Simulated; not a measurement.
# Ba2CuBrBe2, r2SCAN with spin-orbit coupling: a self-consistent calculation at fixed positions

Program: an electronic-structure code (development build), plane waves with its own PAW datasets. The cell is a known structure type with other elements put in, then strained and with its atoms displaced. It was generated, and needn't be a real material.

## Input

Lengths are in Å, energies in eV and positions fractional. Keys for the starting density, mixing and convergence are left out.

```yaml
crystal:
  lattice:
    - [4.312575, 0.031179, 0.04193]
    - [-2.129285, 3.747611, -0.029416]
    - [-2.051245, 1.21646, 9.915825]
  atoms:
    - { symbol: Ba, position: [0.723095, 0.245558, 0.236718] }
    - { symbol: Ba, position: [0.270262, 0.748376, 0.771344] }
    - { symbol: Cu, position: [0.522106, 0.523751, 0.499728], spin: 1, spin_axis: [0.99993, 0.00723, 0.00972] }
    - { symbol: Br, position: [0.981586, 0.011334, 0.011985] }
    - { symbol: Be, position: [0.443323, 0.53989, 0.31591] }
    - { symbol: Be, position: [0.545278, 0.457487, 0.68135] }
kpoints:
  mp_grid: { grid: [5, 5, 2], shift: [0.0, 0.0, 0.5] }
magnetization:
  noncollinear: true
  spin_orbit: true
scf:
  occupations: { method: cold, width: 0.0181 }
hamiltonian:
  pseudopotentials: { kind: paw_fr }
  xc: r2scan
total_charge: 1
basis:
  ecutwfc: 500
```

## Result

- Free energy: -21510.5720 eV per cell, -3585.0953 eV per atom (its zero depends on the PAW datasets)
- Energy extrapolated to zero smearing: -21510.5721 eV per cell
- Valence electrons: 49
- k-points at the start of the run: 50
- Spin: spinor wavefunctions
- Total spin moment of the cell: about (0.4, 0.0, 0.0) μB

Electrons near each atom are the smooth valence density's integral over a sphere (radii in Å: Ba 1.40, Cu 1.40, Br 1.40, Be 1.31). The spheres may overlap, only waves up to 11 Å⁻¹ are summed, and the values aren't ionic charges. The spin moments are the program's own, under a smooth weight round each atom that overlaps its neighbours', so an atom can show some of a neighbour's spin and they needn't add up to the total.

| Atom | Electrons | Spin moment (x, y, z), μB |
|---|---|---|
| Ba 1 | 7.41 | 0.04, 0.00, 0.00 |
| Ba 2 | 7.40 | 0.02, 0.00, 0.00 |
| Cu 3 | 18.66 | 0.00, 0.00, 0.00 |
| Br 4 | 6.07 | 0.01, 0.00, 0.00 |
| Be 5 | 2.30 | 0.09, 0.00, 0.00 |
| Be 6 | 2.35 | 0.05, 0.00, 0.00 |

Long-wave Fourier components of the smooth valence density, as its integral over the cell times exp(-iG·r), in electrons:

| h k l | d, Å | Re | Im |
|---|---|---|---|
| 0 0 1 | 9.938 | -11.6 | -0.59 |
| 0 0 2 | 4.969 | 8.15 | -0.13 |
| 1 0 0 | 3.742 | -14.8 | 2.57 |
| 0 1 0 | 3.735 | -13.4 | 2.04 |
| 1 -1 -1 | 3.681 | -13.3 | 0.85 |
| 0 1 1 | 3.644 | 11.4 | -2.80 |
| 1 0 -1 | 3.638 | 11.4 | -1.84 |
| 1 -1 0 | 3.624 | 12.0 | 0.91 |
| 1 0 1 | 3.380 | 26.7 | -1.97 |
| 0 1 -1 | 3.365 | 26.9 | -1.91 |
| 0 0 3 | 3.313 | -13.1 | -0.62 |
| 1 -1 -2 | 3.302 | 26.1 | 1.65 |
| 1 -1 1 | 3.182 | -13.4 | 0.24 |
| 0 1 2 | 3.175 | -12.7 | 1.51 |

This state isn't known to be the ground state.
